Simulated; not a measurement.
# MgCCoNi2, PBE: a self-consistent calculation at fixed positions

Program: an electronic-structure code (development build), plane waves with its own PAW datasets. The cell is a crystal's, with a point defect. It was generated, and needn't be a real material.

## Input

Lengths are in Å, energies in eV and positions fractional. Keys for the starting density, mixing and convergence are left out.

```yaml
crystal:
  lattice:
    - [3.855112, 0.07298, -0.030042]
    - [0.07298, 3.808812, -0.011822]
    - [-0.030042, -0.011822, 3.891457]
  atoms:
    - { symbol: Mg, position: [0.958732, 0.98968, 0.020292] }
    - { symbol: C, position: [0.486062, 0.532511, 0.505358] }
    - { symbol: Co, position: [0.929808, 0.505848, 0.514831] }
    - { symbol: Ni, position: [0.444564, 0.980188, 0.478043] }
    - { symbol: Ni, position: [0.51479, 0.442014, 0.058383] }
kpoints:
  mp_grid: { grid: [5, 5, 5], shift: [0.5, 0.0, 0.0] }
magnetization:
  spin_polarized: false
scf:
  occupations: { method: fermi_dirac }
  lower_state_search: "off"
hamiltonian:
  pseudopotentials: { kind: paw }
  xc: pbe
basis:
  ecutwfc: 420
```

## Result

- Free energy: -18979.7201 eV per cell, -3795.9440 eV per atom (its zero depends on the PAW datasets)
- Energy extrapolated to zero smearing: -18979.6630 eV per cell
- Valence electrons: 67
- k-points at the start of the run: 63
- Spin: not polarised

Electrons near each atom are the smooth valence density's integral over a sphere (radii in Å: Mg 1.40, C 1.06, Co 1.39, Ni 1.38). The spheres may overlap, only waves up to 11 Å⁻¹ are summed, and the values aren't ionic charges.

| Atom | Electrons |
|---|---|
| Mg 1 | 9.23 |
| C 2 | 4.41 |
| Co 3 | 17.33 |
| Ni 4 | 18.32 |
| Ni 5 | 18.22 |

Long-wave Fourier components of the smooth valence density, as its integral over the cell times exp(-iG·r), in electrons:

| h k l | d, Å | Re | Im |
|---|---|---|---|
| 0 0 1 | 3.891 | -9.89 | -7.14 |
| 1 0 0 | 3.853 | -11.6 | 4.10 |
| 0 1 0 | 3.807 | -8.02 | -1.87 |
| 1 1 0 | 2.761 | -1.55 | -5.35 |
| 1 0 -1 | 2.759 | -1.76 | -4.16 |
| 0 1 -1 | 2.729 | -1.95 | -6.95 |
| 1 0 1 | 2.717 | -2.60 | 8.71 |
| 0 1 1 | 2.713 | -4.85 | -5.84 |
| 1 -1 0 | 2.658 | -2.99 | -12.0 |
| 1 1 -1 | 2.268 | 33.4 | 18.6 |
| 1 1 1 | 2.236 | 35.1 | 10.1 |
| 1 -1 -1 | 2.201 | 35.5 | 7.01 |
| 1 -1 1 | 2.188 | 32.2 | -0.38 |
| 0 0 2 | 1.946 | 33.1 | -7.34 |

This state isn't known to be the ground state.
